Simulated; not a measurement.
# Cl2Ag2, PBE: a self-consistent calculation at fixed positions

Program: an electronic-structure code (development build), plane waves with its own PAW datasets. The cell is a known structure type with other elements put in, then strained and with its atoms displaced. It was generated, and needn't be a real material.

## Input

Lengths are in Å, energies in eV and positions fractional. Keys for the starting density, mixing and convergence are left out.

```yaml
crystal:
  lattice:
    - [3.422183, -0.100819, 0.008815]
    - [-1.798404, 2.996403, -0.013386]
    - [-1.713647, 1.001184, 9.959372]
  atoms:
    - { symbol: Cl, position: [0.350942, 0.561745, 0.139484] }
    - { symbol: Cl, position: [0.639718, 0.341489, 0.883236] }
    - { symbol: Ag, position: [0.958783, 0.133828, 0.651451] }
    - { symbol: Ag, position: [0.128056, 0.997216, 0.327059] }
kpoints:
  mp_grid: { grid: [6, 6, 2], shift: [0.5, 0.0, 0.0] }
magnetization:
  spin_polarized: false
scf:
  occupations: { method: gaussian, width: 0.0773 }
  lower_state_search: "off"
hamiltonian:
  pseudopotentials: { kind: paw }
  xc: pbe
basis:
  ecutwfc: 420
```

## Result

- Free energy: -17339.1331 eV per cell, -4334.7833 eV per atom (its zero depends on the PAW datasets)
- Energy extrapolated to zero smearing: -17339.1289 eV per cell
- Valence electrons: 52
- k-points at the start of the run: 36
- Spin: not polarised

Electrons near each atom are the smooth valence density's integral over a sphere (radii in Å: Cl 1.28, Ag 1.40). The spheres may overlap, only waves up to 11 Å⁻¹ are summed, and the values aren't ionic charges.

| Atom | Electrons |
|---|---|
| Cl 1 | 6.12 |
| Cl 2 | 5.98 |
| Ag 3 | 17.71 |
| Ag 4 | 17.85 |

Long-wave Fourier components of the smooth valence density, as its integral over the cell times exp(-iG·r), in electrons:

| h k l | d, Å | Re | Im |
|---|---|---|---|
| 0 0 1 | 9.966 | -9.83 | -1.93 |
| 0 0 2 | 4.983 | -14.8 | -1.87 |
| 0 0 3 | 3.322 | 20.4 | 6.71 |
| 1 -1 -1 | 3.016 | 5.01 | 1.74 |
| 1 -1 0 | 2.978 | 14.1 | 2.06 |
| 0 1 0 | 2.930 | 15.7 | -10.6 |
| 0 1 1 | 2.884 | -3.28 | 0.96 |
| 1 0 0 | 2.869 | 16.3 | -5.79 |
| 1 0 -1 | 2.830 | 0.46 | 0.23 |
| 1 -1 -2 | 2.804 | -29.8 | 0.71 |
| 0 1 -1 | 2.743 | -22.9 | 6.88 |
| 1 -1 1 | 2.714 | -18.9 | -6.21 |
| 1 0 1 | 2.691 | -25.8 | 4.44 |
| 0 1 2 | 2.634 | -13.4 | 5.46 |

This state isn't known to be the ground state.
